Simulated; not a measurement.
# Ru4Te8, PBE with spin-orbit coupling: a self-consistent calculation at fixed positions

Program: an electronic-structure code (development build), plane waves with its own PAW datasets. The cell is a crystal's, with a point defect. It was generated, and needn't be a real material.

## Input

Lengths are in Å, energies in eV and positions fractional. Keys for the starting density, mixing and convergence are left out.

```yaml
crystal:
  lattice:
    - [6.254153, -0.033679, 0.143116]
    - [-0.033679, 6.178274, 0.188151]
    - [0.143116, 0.188151, 6.326042]
  atoms:
    - { symbol: Ru, position: [0.996942, 0.000479, 0.000664] }
    - { symbol: Te, position: [0.503265, 0.995377, 0.505789] }
    - { symbol: Ru, position: [0.496622, 0.496079, 0.995854] }
    - { symbol: Ru, position: [0.004705, 0.509322, 0.504549] }
    - { symbol: Te, position: [0.385074, 0.383066, 0.385675] }
    - { symbol: Te, position: [0.108714, 0.618585, 0.885765] }
    - { symbol: Te, position: [0.893393, 0.119708, 0.616707] }
    - { symbol: Ru, position: [0.625939, 0.884127, 0.11055] }
    - { symbol: Te, position: [0.606385, 0.604776, 0.620804] }
    - { symbol: Te, position: [0.880724, 0.388461, 0.122361] }
    - { symbol: Te, position: [0.1178, 0.875404, 0.387969] }
    - { symbol: Te, position: [0.386255, 0.121254, 0.887658] }
kpoints:
  mp_grid: { grid: [3, 3, 3], shift: [0.5, 0.0, 0.0] }
magnetization:
  noncollinear: true
  spin_orbit: true
scf:
  occupations: { method: fermi_dirac }
hamiltonian:
  pseudopotentials: { kind: paw_fr }
  xc: pbe
basis:
  ecutwfc: 420
```

## Result

- Free energy: -79374.5086 eV per cell, -6614.5424 eV per atom (its zero depends on the PAW datasets)
- Energy extrapolated to zero smearing: -79374.4028 eV per cell
- Valence electrons: 192
- k-points at the start of the run: 14
- Spin: spinor wavefunctions, with every site's spin moment under 0.01 μB

Electrons near each atom are the smooth valence density's integral over a sphere (radii in Å: Ru 1.40, Te 1.40). The spheres may overlap, only waves up to 11 Å⁻¹ are summed, and the values aren't ionic charges.

| Atom | Electrons |
|---|---|
| Ru 1 | 15.43 |
| Te 2 | 14.58 |
| Ru 3 | 15.47 |
| Ru 4 | 15.56 |
| Te 5 | 14.47 |
| Te 6 | 14.45 |
| Te 7 | 14.44 |
| Ru 8 | 15.15 |
| Te 9 | 14.49 |
| Te 10 | 14.42 |
| Te 11 | 14.48 |
| Te 12 | 14.42 |

Long-wave Fourier components of the smooth valence density, as its integral over the cell times exp(-iG·r), in electrons:

| h k l | d, Å | Re | Im |
|---|---|---|---|
| 0 0 1 | 6.312 | 0.98 | 1.34 |
| 1 0 0 | 6.249 | 0.63 | 0.20 |
| 0 1 0 | 6.170 | -1.79 | 0.65 |
| 0 1 1 | 4.552 | 2.20 | -0.84 |
| 1 0 1 | 4.547 | -0.10 | 1.58 |
| 1 -1 0 | 4.419 | 1.09 | -0.79 |
| 1 1 0 | 4.362 | 1.11 | 2.92 |
| 1 0 -1 | 4.342 | -1.88 | 2.96 |
| 0 1 -1 | 4.284 | 1.06 | -0.11 |
| 1 1 1 | 3.721 | 7.42 | 1.72 |
| 1 -1 -1 | 3.639 | 9.77 | -0.77 |
| 1 -1 1 | 3.602 | 9.85 | 0.77 |
| 1 1 -1 | 3.469 | 5.69 | 0.09 |
| 0 0 2 | 3.156 | 49.6 | -1.30 |

This state isn't known to be the ground state.
